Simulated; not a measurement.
# HgC4F6, PBEsol with spin-orbit coupling: a self-consistent calculation at fixed positions

Program: an electronic-structure code (development build), plane waves with its own PAW datasets. The cell is strained, with displaced atoms. It was generated, and needn't be a real material.

## Input

Lengths are in Å, energies in eV and positions fractional. Keys for the starting density, mixing and convergence are left out.

```yaml
crystal:
  lattice:
    - [5.025962, 0.020517, -0.024443]
    - [-1.692671, 5.658734, 0.010174]
    - [-2.182393, -2.423709, 5.678443]
  atoms:
    - { symbol: Hg, position: [0.000733, 0.004213, 0.997326] }
    - { symbol: C, position: [0.192276, 0.14697, 0.802035] }
    - { symbol: C, position: [0.795628, 0.873039, 0.195116] }
    - { symbol: F, position: [0.385621, 0.995564, 0.747469] }
    - { symbol: F, position: [0.586686, 0.955151, 0.239131] }
    - { symbol: C, position: [0.19305, 0.329098, 0.739644] }
    - { symbol: C, position: [0.807063, 0.653538, 0.259907] }
    - { symbol: F, position: [0.332343, 0.388294, 0.601654] }
    - { symbol: F, position: [0.687119, 0.588965, 0.366822] }
    - { symbol: F, position: [0.008301, 0.445785, 0.771436] }
    - { symbol: F, position: [0.95758, 0.530357, 0.208934] }
kpoints:
  mp_grid: { grid: [4, 4, 3], shift: [0.5, 0.5, 0.0] }
magnetization:
  noncollinear: true
  spin_orbit: true
scf:
  occupations: { method: fermi_dirac }
hamiltonian:
  pseudopotentials: { kind: paw_fr }
  xc: pbesol
basis:
  ecutwfc: 420
```

## Result

- Free energy: -19487.2693 eV per cell, -1771.5699 eV per atom (its zero depends on the PAW datasets)
- Energy extrapolated to zero smearing: -19487.2693 eV per cell
- Valence electrons: 78
- k-points at the start of the run: 24
- Spin: spinor wavefunctions, with every site's spin moment under 0.01 μB

Electrons near each atom are the smooth valence density's integral over a sphere (radii in Å: Hg 1.40, C 1.06, F 0.96). The spheres may overlap, only waves up to 11 Å⁻¹ are summed, and the values aren't ionic charges.

| Atom | Electrons |
|---|---|
| Hg 1 | 18.78 |
| C 2 | 4.48 |
| C 3 | 4.52 |
| F 4 | 6.64 |
| F 5 | 6.82 |
| C 6 | 5.39 |
| C 7 | 6.62 |
| F 8 | 6.78 |
| F 9 | 7.11 |
| F 10 | 6.82 |
| F 11 | 6.95 |

Long-wave Fourier components of the smooth valence density, as the integral over the cell of the density times exp(-iG·r), in electrons:

| h k l | d, Å | Re | Im |
|---|---|---|---|
| 0 0 1 | 5.669 | 12.4 | -0.41 |
| 0 1 0 | 5.213 | 7.89 | -0.60 |
| 0 1 -1 | 4.914 | 3.77 | -0.95 |
| 1 0 -1 | 4.544 | -5.01 | -0.10 |
| 1 0 0 | 4.319 | 16.3 | 0.70 |
| 1 -1 0 | 4.293 | 15.3 | -0.47 |
| 1 -1 -1 | 3.637 | 8.49 | 1.62 |
| 0 1 1 | 3.254 | 35.1 | 2.19 |
| 1 1 -1 | 3.247 | 9.33 | -2.75 |
| 1 -1 1 | 3.242 | 3.00 | 0.62 |
| 1 0 -2 | 3.079 | 14.4 | -2.75 |
| 0 1 -2 | 3.039 | 13.8 | -2.16 |
| 1 0 1 | 2.874 | 39.1 | 2.08 |
| 0 0 2 | 2.834 | -14.1 | -1.47 |

This state isn't known to be the ground state.
